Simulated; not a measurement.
# Ta2S4Cr2, PBE with spin-orbit coupling: a self-consistent calculation at fixed positions

Program: an electronic-structure code (development build), plane waves with its own PAW datasets. The cell is a known structure type with other elements put in, at an estimated volume. It was generated, and needn't be a real material.

## Input

Lengths are in Å, energies in eV and positions fractional. Keys for the starting density, mixing and convergence are left out.

```yaml
crystal:
  lattice:
    - [1.546131, 2.677974, 0.0]
    - [-1.546131, 2.677974, 0.0]
    - [0.0, 0.0, 16.308811]
  atoms:
    - { symbol: Ta, position: [0.3333, 0.3334, 0.25] }
    - { symbol: Ta, position: [0.6666, 0.6667, 0.75] }
    - { symbol: S, position: [0.0, 0.0, 0.1606] }
    - { symbol: S, position: [0.0, 0.0, 0.6606] }
    - { symbol: S, position: [0.0, 0.0, 0.3394] }
    - { symbol: S, position: [0.0, 0.0, 0.8394] }
    - { symbol: Cr, position: [0.0, 0.0, 0.0], spin: 3, spin_axis: [0.5, 0.86603, 0.0] }
    - { symbol: Cr, position: [0.0, 0.0, 0.5], spin: 3, spin_axis: [0.5, 0.86603, 0.0] }
kpoints:
  mp_grid: { grid: [7, 7, 2], shift: [0.0, 0.0, 0.5] }
magnetization:
  noncollinear: true
  spin_orbit: true
scf:
  occupations: { method: cold, width: 0.2126 }
hamiltonian:
  pseudopotentials: { kind: paw_fr }
  xc: pbe
basis:
  ecutwfc: 420
```

## Result

- Free energy: -30274.7940 eV per cell, -3784.3493 eV per atom (its zero depends on the PAW datasets)
- Energy extrapolated to zero smearing: -30274.7897 eV per cell
- Valence electrons: 78
- k-points at the start of the run: 50
- Spin: spinor wavefunctions
- Total spin moment of the cell: about (4.0, 7.0, 0.0) μB

Electrons near each atom are the smooth valence density's integral over a sphere (radii in Å: Ta 1.40, S 1.32, Cr 1.40). The spheres may overlap, only waves up to 11 Å⁻¹ are summed, and the values aren't ionic charges. The spin moments are the program's own, under a smooth weight round each atom that overlaps its neighbours', so an atom can show some of a neighbour's spin and they needn't add up to the total.

| Atom | Electrons | Spin moment (x, y, z), μB |
|---|---|---|
| Ta 1 | 12.17 | -0.02, -0.04, 0.00 |
| Ta 2 | 12.17 | -0.02, -0.04, 0.00 |
| S 3 | 5.87 | -0.01, -0.01, 0.00 |
| S 4 | 5.87 | -0.01, -0.01, 0.00 |
| S 5 | 5.87 | -0.01, -0.01, 0.00 |
| S 6 | 5.87 | -0.01, -0.01, 0.00 |
| Cr 7 | 12.84 | 1.68, 2.90, 0.00 |
| Cr 8 | 12.84 | 1.68, 2.90, 0.00 |

Long-wave Fourier components of the smooth valence density, as its integral over the cell times exp(-iG·r), in electrons:

| h k l | d, Å | Re | Im |
|---|---|---|---|
| 0 0 2 | 8.154 | -6.57 | 0.00 |
| 0 0 4 | 4.077 | 29.9 | 0.00 |
| 0 0 6 | 2.718 | 14.4 | 0.00 |
| 0 1 0 | 2.678 | 20.0 | 0.00 |
| 1 0 0 | 2.678 | 20.0 | 0.00 |
| 1 1 0 | 2.678 | 20.0 | 0.00 |
| 0 1 1 | 2.643 | -9.80 | 0.00 |
| 0 1 -1 | 2.643 | 9.80 | 0.00 |
| 1 0 1 | 2.643 | -9.80 | 0.00 |
| 1 0 -1 | 2.643 | 9.80 | 0.00 |
| 1 1 1 | 2.643 | 9.80 | 0.00 |
| 1 1 -1 | 2.643 | -9.80 | 0.00 |
| 0 1 2 | 2.544 | 18.7 | 0.00 |
| 0 1 -2 | 2.544 | 18.7 | 0.00 |

This state isn't known to be the ground state.
